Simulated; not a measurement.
# Ni16O16, a composed functional: a self-consistent calculation at fixed positions

Program: an electronic-structure code (development build), plane waves with its own PAW datasets. The cell is strained, with displaced atoms. It was generated, and needn't be a real material.

## Input

Lengths are in Å, energies in eV and positions fractional. Keys for the starting density, mixing and convergence are left out.

```yaml
crystal:
  lattice:
    - [-4.321331, 8.607386, 4.289266]
    - [4.289229, -0.000164, 4.257492]
    - [4.248464, 4.246959, 0.040601]
  atoms:
    - { symbol: Ni, position: [0.126089, 0.393002, 0.234501] }
    - { symbol: Ni, position: [0.121487, 0.358814, 0.766749] }
    - { symbol: Ni, position: [0.124762, 0.885032, 0.240612] }
    - { symbol: Ni, position: [0.119172, 0.865023, 0.759704] }
    - { symbol: Ni, position: [0.374643, 0.619477, 0.258158] }
    - { symbol: Ni, position: [0.380095, 0.619653, 0.751471] }
    - { symbol: Ni, position: [0.375305, 0.115971, 0.261893] }
    - { symbol: Ni, position: [0.377152, 0.128564, 0.737668] }
    - { symbol: Ni, position: [0.622556, 0.892429, 0.248421] }
    - { symbol: Ni, position: [0.630683, 0.866795, 0.753255] }
    - { symbol: Ni, position: [0.626323, 0.369268, 0.24923] }
    - { symbol: Ni, position: [0.624113, 0.379812, 0.750767] }
    - { symbol: Ni, position: [0.88229, 0.142357, 0.237508] }
    - { symbol: Ni, position: [0.872418, 0.115593, 0.742803] }
    - { symbol: Ni, position: [0.886958, 0.629736, 0.240624] }
    - { symbol: Ni, position: [0.881316, 0.628026, 0.738207] }
    - { symbol: O, position: [0.009235, 0.001474, 0.986951] }
    - { symbol: O, position: [0.005595, 0.99681, 0.495438] }
    - { symbol: O, position: [0.995189, 0.489304, 0.020428] }
    - { symbol: O, position: [0.999461, 0.495357, 0.515674] }
    - { symbol: O, position: [0.251193, 0.256071, 0.999304] }
    - { symbol: O, position: [0.255131, 0.247715, 0.486411] }
    - { symbol: O, position: [0.260986, 0.756651, 0.003562] }
    - { symbol: O, position: [0.254806, 0.744898, 0.500412] }
    - { symbol: O, position: [0.503772, 0.493671, 0.007027] }
    - { symbol: O, position: [0.488354, 0.504433, 0.506484] }
    - { symbol: O, position: [0.499941, 0.004493, 0.995184] }
    - { symbol: O, position: [0.497809, 0.989403, 0.515968] }
    - { symbol: O, position: [0.752767, 0.762912, 0.987398] }
    - { symbol: O, position: [0.749935, 0.761576, 0.48597] }
    - { symbol: O, position: [0.759066, 0.247224, 0.982943] }
    - { symbol: O, position: [0.743852, 0.246705, 0.498314] }
kpoints:
  mp_grid: { grid: [2, 4, 4], shift: [0.0, 0.0, 0.5] }
magnetization:
  spin_polarized: false
scf:
  occupations: { method: methfessel_paxton, width: 0.0187 }
  lower_state_search: "off"
hamiltonian:
  pseudopotentials: { kind: paw }
  xc: { exchange: rpw86, correlation: pbe }
basis:
  ecutwfc: 420
```

## Result

- Free energy: -103018.9259 eV per cell, -3219.3414 eV per atom (its zero depends on the PAW datasets)
- Energy extrapolated to zero smearing: -103018.9256 eV per cell
- Valence electrons: 384
- k-points at the start of the run: 16
- Spin: not polarised

Electrons near each atom are the smooth valence density's integral over a sphere (radii in Å: Ni 1.38, O 0.95). The spheres may overlap, only waves up to 11 Å⁻¹ are summed, and the values aren't ionic charges.

| Atom | Electrons |
|---|---|
| Ni 1 | 17.54 |
| Ni 2 | 17.57 |
| Ni 3 | 17.55 |
| Ni 4 | 17.53 |
| Ni 5 | 17.67 |
| Ni 6 | 17.66 |
| Ni 7 | 17.59 |
| Ni 8 | 17.63 |
| Ni 9 | 17.52 |
| Ni 10 | 17.60 |
| Ni 11 | 17.47 |
| Ni 12 | 17.49 |
| Ni 13 | 17.60 |
| Ni 14 | 17.60 |
| Ni 15 | 17.52 |
| Ni 16 | 17.55 |
| O 17 | 5.64 |
| O 18 | 5.62 |
| O 19 | 5.66 |
| O 20 | 5.62 |
| O 21 | 5.61 |
| O 22 | 5.61 |
| O 23 | 5.61 |
| O 24 | 5.59 |
| O 25 | 5.62 |
| O 26 | 5.61 |
| O 27 | 5.60 |
| O 28 | 5.64 |
| O 29 | 5.60 |
| O 30 | 5.60 |
| O 31 | 5.61 |
| O 32 | 5.60 |

Long-wave Fourier components of the smooth valence density, as its integral over the cell times exp(-iG·r), in electrons:

| h k l | d, Å | Re | Im |
|---|---|---|---|
| 1 0 0 | 9.919 | 1.50 | -1.04 |
| 0 1 1 | 5.150 | -3.60 | -0.75 |
| 0 1 0 | 5.122 | 1.10 | -1.25 |
| 1 0 1 | 5.113 | 2.40 | -1.18 |
| 2 0 0 | 4.960 | 6.93 | 1.65 |
| 1 1 1 | 4.935 | 0.91 | -0.56 |
| 1 -1 0 | 4.935 | -1.19 | 1.22 |
| 0 0 1 | 4.872 | 2.91 | 0.74 |
| 1 -1 -1 | 4.277 | 0.15 | -4.89 |
| 2 0 1 | 4.275 | 0.02 | -7.96 |
| 1 1 0 | 4.245 | 0.12 | 3.06 |
| 2 -1 0 | 3.942 | -2.07 | -4.23 |
| 2 1 1 | 3.930 | -3.54 | -1.34 |
| 1 0 -1 | 3.883 | 9.23 | 0.64 |

This state isn't known to be the ground state.
